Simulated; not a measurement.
# DyRu2Si2, PBE +U: a self-consistent calculation at fixed positions

Program: an electronic-structure code (development build), plane waves with its own PAW datasets. The cell is a known structure type with other elements put in, at an estimated volume. It was generated, and needn't be a real material.

## Input

Lengths are in Å, energies in eV and positions fractional. Keys for the starting density, mixing and convergence are left out.

```yaml
crystal:
  lattice:
    - [0.0, 4.12248136, 0.0]
    - [4.12248136, 0.0, 0.0]
    - [2.06124019, 2.06124019, -4.69579691]
  atoms:
    - { symbol: Dy, position: [0.0, 0.0, 0.0] }
    - { symbol: Ru, position: [0.75, 0.25, 0.5] }
    - { symbol: Ru, position: [0.25, 0.75, 0.5] }
    - { symbol: Si, position: [0.278, 0.278, 0.444] }
    - { symbol: Si, position: [0.722, 0.722, 0.556] }
kpoints:
  mp_grid: { grid: [5, 5, 4], shift: [0.5, 0.5, 0.0] }
magnetization:
  spin_polarized: true
scf:
  occupations: { method: fermi_dirac, width: 0.0797 }
hamiltonian:
  pseudopotentials: { kind: paw }
  xc: pbe
  hubbard:
    projectors: all-electron-ortho-atomic
    sites: [{ species: Dy, l: f, u_eff: 6.74 }]
basis:
  ecutwfc: 420
```

## Result

- Free energy: -23629.2427 eV per cell, -4725.8485 eV per atom (its zero depends on the PAW datasets)
- Energy extrapolated to zero smearing: -23629.1949 eV per cell
- Valence electrons: 60
- k-points at the start of the run: 33
- Spin: collinear
- Total spin moment of the cell: about 5.6 μB

Electrons near each atom are the smooth valence density's integral over a sphere (radii in Å: Dy 1.40, Ru 1.40, Si 1.40). The spheres may overlap, only waves up to 11 Å⁻¹ are summed, and the values aren't ionic charges. The spin moments are the program's own, from other spheres that don't overlap.

| Atom | Electrons | Spin moment, μB |
|---|---|---|
| Dy 1 | 17.85 | 5.07 |
| Ru 2 | 16.41 | 0.11 |
| Ru 3 | 16.41 | 0.11 |
| Si 4 | 5.65 | 0.01 |
| Si 5 | 5.65 | 0.01 |

Eigenvalues of the Hubbard occupation matrices (spin up; spin down):

- Dy 1 4f: 1.00 1.00 1.00 1.00 1.00 1.00 1.00; 0.00 0.00 0.01 0.01 0.01 1.00 1.00

Long-wave Fourier components of the smooth valence density, as its integral over the cell times exp(-iG·r), in electrons:

| h k l | d, Å | Re | Im |
|---|---|---|---|
| 0 0 1 | 4.696 | -14.4 | 0.00 |
| 0 1 0 | 3.775 | 13.8 | 0.00 |
| 0 1 1 | 3.775 | 13.8 | 0.00 |
| 1 0 0 | 3.775 | 13.8 | 0.00 |
| 1 0 1 | 3.775 | 13.8 | 0.00 |
| 1 1 1 | 2.915 | -4.79 | 0.00 |
| 1 -1 0 | 2.915 | -4.79 | 0.00 |
| 0 1 2 | 2.493 | 11.2 | 0.00 |
| 0 1 -1 | 2.493 | 11.2 | 0.00 |
| 1 0 2 | 2.493 | 11.2 | 0.00 |
| 1 0 -1 | 2.493 | 11.2 | 0.00 |
| 1 1 0 | 2.477 | 25.5 | 0.00 |
| 1 -1 1 | 2.477 | 25.5 | 0.00 |
| 1 -1 -1 | 2.477 | 25.5 | 0.00 |

This state isn't known to be the ground state. An open f shell has many self-consistent states, and a run often ends in a higher one.
